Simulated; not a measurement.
# PtSe, r2SCAN with spin-orbit coupling: a self-consistent calculation at fixed positions

Program: an electronic-structure code (development build), plane waves with its own PAW datasets. The cell is a known structure type with other elements put in, at an estimated volume. It was generated, and needn't be a real material.

## Input

Lengths are in Å, energies in eV and positions fractional. Keys for the starting density, mixing and convergence are left out.

```yaml
crystal:
  lattice:
    - [0.0, 2.719809, 2.719809]
    - [2.719809, 0.0, 2.719809]
    - [2.719809, 2.719809, 0.0]
  atoms:
    - { symbol: Pt, position: [0.0, 0.0, 0.0] }
    - { symbol: Se, position: [0.5, 0.5, 0.5] }
kpoints:
  mp_grid: { grid: [6, 6, 6], shift: [0.0, 0.0, 0.0] }
magnetization:
  noncollinear: true
  spin_orbit: true
scf:
  occupations: { method: fermi_dirac }
hamiltonian:
  pseudopotentials: { kind: paw_fr }
  xc: r2scan
basis:
  ecutwfc: 500
```

## Result

- Free energy: -17986.6439 eV per cell, -8993.3220 eV per atom (its zero depends on the PAW datasets)
- Energy extrapolated to zero smearing: -17986.6135 eV per cell
- Valence electrons: 34
- k-points at the start of the run: 16
- Spin: spinor wavefunctions, with every site's spin moment under 0.01 μB

Electrons near each atom are the smooth valence density's integral over a sphere (radii in Å: Pt 1.40, Se 1.40). The spheres may overlap, only waves up to 11 Å⁻¹ are summed, and the values aren't ionic charges.

| Atom | Electrons |
|---|---|
| Pt 1 | 16.84 |
| Se 2 | 14.97 |

Long-wave Fourier components of the smooth valence density, as its integral over the cell times exp(-iG·r), in electrons:

| h k l | d, Å | Re | Im |
|---|---|---|---|
| 1 1 1 | 3.141 | 0.18 | 0.00 |
| 0 0 1 | 3.141 | 0.18 | 0.00 |
| 0 1 0 | 3.141 | 0.18 | 0.00 |
| 1 0 0 | 3.141 | 0.18 | 0.00 |
| 0 1 1 | 2.720 | 19.9 | 0.00 |
| 1 0 1 | 2.720 | 19.9 | 0.00 |
| 1 1 0 | 2.720 | 19.9 | 0.00 |
| 1 1 2 | 1.923 | 13.4 | 0.00 |
| 1 2 1 | 1.923 | 13.4 | 0.00 |
| 1 -1 0 | 1.923 | 13.4 | 0.00 |
| 2 1 1 | 1.923 | 13.4 | 0.00 |
| 0 1 -1 | 1.923 | 13.4 | 0.00 |
| 1 0 -1 | 1.923 | 13.4 | 0.00 |
| 2 2 1 | 1.640 | -2.03 | 0.00 |

This state isn't known to be the ground state.
